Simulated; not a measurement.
# Be4O4, PBE: a self-consistent calculation at fixed positions

Program: an electronic-structure code (development build), plane waves with its own PAW datasets. The cell is a slab in vacuum. It was generated, and needn't be a real material.

## Input

Lengths are in Å, energies in eV and positions fractional. Keys for the starting density, mixing and convergence are left out.

```yaml
crystal:
  lattice:
    - [4.725328, 0.0, 0.0]
    - [2.312963, 4.630337, 0.0]
    - [0.0, 0.0, 13.276837]
  atoms:
    - { symbol: Be, position: [0.313209, 0.483707, 0.00641] }
    - { symbol: Be, position: [0.841704, 0.41675, 0.098007] }
    - { symbol: Be, position: [0.393651, 0.964383, 0.053317] }
    - { symbol: Be, position: [0.955581, 0.878039, 0.151995] }
    - { symbol: O, position: [0.154384, 0.833497, 0.041223] }
    - { symbol: O, position: [0.678126, 0.776493, 0.142] }
    - { symbol: O, position: [0.232482, 0.300296, 0.087966] }
    - { symbol: O, position: [0.783685, 0.221304, 0.192715] }
kpoints:
  mp_grid: { grid: [4, 4, 1], shift: [0.5, 0.0, 0.0] }
magnetization:
  spin_polarized: false
scf:
  occupations: { method: methfessel_paxton, width: 0.0165 }
  lower_state_search: "off"
hamiltonian:
  pseudopotentials: { kind: paw }
  xc: pbe
basis:
  ecutwfc: 420
```

## Result

- Free energy: -2642.9721 eV per cell, -330.3715 eV per atom (its zero depends on the PAW datasets)
- Energy extrapolated to zero smearing: -2642.9721 eV per cell
- Valence electrons: 32
- k-points at the start of the run: 8
- Spin: not polarised

Electrons near each atom are the smooth valence density's integral over a sphere (radii in Å: Be 1.31, O 0.95). The spheres may overlap, only waves up to 11 Å⁻¹ are summed, and the values aren't ionic charges.

| Atom | Electrons |
|---|---|
| Be 1 | 2.74 |
| Be 2 | 2.96 |
| Be 3 | 3.69 |
| Be 4 | 3.25 |
| O 5 | 5.77 |
| O 6 | 5.71 |
| O 7 | 5.76 |
| O 8 | 5.55 |

Long-wave Fourier components of the smooth valence density, as its integral over the cell times exp(-iG·r), in electrons:

| h k l | d, Å | Re | Im |
|---|---|---|---|
| 0 0 1 | 13.277 | 22.6 | -18.3 |
| 0 0 2 | 6.638 | 4.44 | -21.2 |
| 0 1 0 | 4.630 | 2.88 | -0.21 |
| 0 0 3 | 4.426 | -5.84 | -11.4 |
| 0 1 1 | 4.372 | -0.27 | 0.06 |
| 0 1 -1 | 4.372 | 3.98 | 3.47 |
| 1 0 0 | 4.227 | 2.67 | 0.09 |
| 1 1 0 | 4.191 | 0.40 | -0.28 |
| 1 0 1 | 4.028 | 7.41 | -5.15 |
| 1 0 -1 | 4.028 | -2.80 | -3.53 |
| 1 1 1 | 3.996 | -1.43 | 0.48 |
| 1 1 -1 | 3.996 | 0.13 | -0.12 |
| 0 1 2 | 3.798 | -0.16 | 2.78 |
| 0 1 -2 | 3.798 | 0.48 | 5.83 |

This state isn't known to be the ground state.
